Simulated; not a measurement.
# Ba3V2O8, a composed functional +U: a self-consistent calculation at fixed positions

Program: an electronic-structure code (development build), plane waves with its own PAW datasets. The cell matches entry 9017819 of the Crystallography Open Database, at 0.993 times its volume per atom.

## Input

Lengths are in Å, energies in eV and positions fractional. Keys for the starting density, mixing and convergence are left out.

```yaml
crystal:
  lattice:
    - [5.759997, 0.0, 0.0]
    - [-2.879998, 4.988309, 0.0]
    - [-2.879998, 1.66277, 7.09661]
  atoms:
    - { symbol: Ba, position: [0.0, 0.0, 0.0] }
    - { symbol: Ba, position: [0.79487, 0.20513, 0.3846] }
    - { symbol: Ba, position: [0.20513, 0.79487, 0.6154] }
    - { symbol: V, position: [0.40732, 0.59268, 0.22197] }
    - { symbol: V, position: [0.59268, 0.40732, 0.77803] }
    - { symbol: O, position: [0.75781, 0.72709, 0.30363] }
    - { symbol: O, position: [0.27291, 0.72709, 0.30363] }
    - { symbol: O, position: [0.27291, 0.24219, 0.30363] }
    - { symbol: O, position: [0.72709, 0.75781, 0.69637] }
    - { symbol: O, position: [0.72709, 0.27291, 0.69637] }
    - { symbol: O, position: [0.24219, 0.27291, 0.69637] }
    - { symbol: O, position: [0.32819, 0.67181, 0.98458] }
    - { symbol: O, position: [0.67181, 0.32819, 0.01542] }
kpoints:
  mp_grid: { grid: [4, 4, 3], shift: [0.0, 0.0, 0.0] }
magnetization:
  spin_polarized: false
scf:
  occupations: { method: gaussian, width: 0.0386 }
  lower_state_search: "off"
hamiltonian:
  pseudopotentials: { kind: paw }
  xc: { exchange: { b88: 0.55, rpbe: 0.45 }, correlation: pbe }
  hubbard:
    projectors: all-electron-ortho-atomic
    sites: [{ species: V, l: d, u_eff: 4.76 }]
basis:
  ecutwfc: 420
```

## Result

- Free energy: -28294.3065 eV per cell, -2176.4851 eV per atom (its zero depends on the PAW datasets)
- Energy extrapolated to zero smearing: -28294.3065 eV per cell
- Valence electrons: 104
- k-points at the start of the run: 17
- Spin: not polarised

Electrons near each atom are the smooth valence density's integral over a sphere (radii in Å: Ba 1.40, V 1.40, O 0.95). The spheres may overlap, only waves up to 11 Å⁻¹ are summed, and the values aren't ionic charges.

| Atom | Electrons |
|---|---|
| Ba 1 | 7.36 |
| Ba 2 | 7.38 |
| Ba 3 | 7.38 |
| V 4 | 14.93 |
| V 5 | 14.93 |
| O 6 | 5.73 |
| O 7 | 5.73 |
| O 8 | 5.73 |
| O 9 | 5.73 |
| O 10 | 5.73 |
| O 11 | 5.73 |
| O 12 | 5.73 |
| O 13 | 5.73 |

Eigenvalues of the Hubbard occupation matrices (for one spin):

- V 4 3d: 0.29 0.29 0.36 0.36 0.36
- V 5 3d: 0.29 0.29 0.36 0.36 0.36

Long-wave Fourier components of the smooth valence density, as its integral over the cell times exp(-iG·r), in electrons:

| h k l | d, Å | Re | Im |
|---|---|---|---|
| 0 0 1 | 7.097 | 0.17 | 0.00 |
| 0 1 0 | 4.857 | -15.4 | 0.00 |
| 1 0 0 | 4.857 | -15.4 | 0.00 |
| 1 -1 -1 | 4.857 | -15.4 | 0.00 |
| 0 1 1 | 4.517 | 8.84 | 0.00 |
| 1 0 -1 | 4.517 | 8.84 | 0.00 |
| 1 -1 0 | 4.517 | 8.84 | 0.00 |
| 0 1 -1 | 3.640 | -16.3 | 0.00 |
| 1 0 1 | 3.640 | -16.3 | 0.00 |
| 1 -1 -2 | 3.640 | -16.3 | 0.00 |
| 0 0 2 | 3.548 | -24.9 | 0.00 |
| 1 -1 1 | 3.239 | 18.3 | 0.00 |
| 0 1 2 | 3.239 | 18.3 | 0.00 |
| 1 0 -2 | 3.239 | 18.3 | 0.00 |

This state isn't known to be the ground state.
